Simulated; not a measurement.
# LaPd2Ge2, r2SCAN: a self-consistent calculation at fixed positions

Program: an electronic-structure code (development build), plane waves with its own PAW datasets. The cell is a known structure type with other elements put in, at an estimated volume. It was generated, and needn't be a real material.

## Input

Lengths are in Å, energies in eV and positions fractional. Keys for the starting density, mixing and convergence are left out.

```yaml
crystal:
  lattice:
    - [0.0, 4.328611, 0.0]
    - [4.328611, 0.0, 0.0]
    - [2.164306, 2.164306, -4.991133]
  atoms:
    - { symbol: La, position: [0.0, 0.0, 0.0] }
    - { symbol: Pd, position: [0.75, 0.25, 0.5] }
    - { symbol: Pd, position: [0.25, 0.75, 0.5] }
    - { symbol: Ge, position: [0.375, 0.375, 0.25] }
    - { symbol: Ge, position: [0.625, 0.625, 0.75] }
kpoints:
  mp_grid: { grid: [5, 5, 4], shift: [0.0, 0.0, 0.0] }
magnetization:
  spin_polarized: false
scf:
  occupations: { method: fermi_dirac }
  lower_state_search: "off"
hamiltonian:
  pseudopotentials: { kind: paw }
  xc: r2scan
basis:
  ecutwfc: 500
```

## Result

- Free energy: -28846.3884 eV per cell, -5769.2777 eV per atom (its zero depends on the PAW datasets)
- Energy extrapolated to zero smearing: -28846.3500 eV per cell
- Valence electrons: 75
- k-points at the start of the run: 33
- Spin: not polarised

Electrons near each atom are the smooth valence density's integral over a sphere (radii in Å: La 1.40, Pd 1.40, Ge 1.40). The spheres may overlap, only waves up to 11 Å⁻¹ are summed, and the values aren't ionic charges.

| Atom | Electrons |
|---|---|
| La 1 | 8.16 |
| Pd 2 | 17.58 |
| Pd 3 | 17.58 |
| Ge 4 | 13.27 |
| Ge 5 | 13.27 |

Long-wave Fourier components of the smooth valence density, as its integral over the cell times exp(-iG·r), in electrons:

| h k l | d, Å | Re | Im |
|---|---|---|---|
| 0 0 1 | 4.991 | -23.2 | 0.00 |
| 0 1 0 | 3.971 | -9.86 | 0.00 |
| 0 1 1 | 3.971 | -9.86 | 0.00 |
| 1 0 0 | 3.971 | -9.86 | 0.00 |
| 1 0 1 | 3.971 | -9.86 | 0.00 |
| 1 1 1 | 3.061 | -0.12 | 0.00 |
| 1 -1 0 | 3.061 | -0.12 | 0.00 |
| 0 1 2 | 2.638 | 15.7 | 0.00 |
| 1 0 2 | 2.638 | 15.7 | 0.00 |
| 0 1 -1 | 2.638 | 15.7 | 0.00 |
| 1 0 -1 | 2.638 | 15.7 | 0.00 |
| 1 1 0 | 2.609 | 23.6 | 0.00 |
| 1 1 2 | 2.609 | 23.6 | 0.00 |
| 1 -1 1 | 2.609 | 23.6 | 0.00 |

This state isn't known to be the ground state.
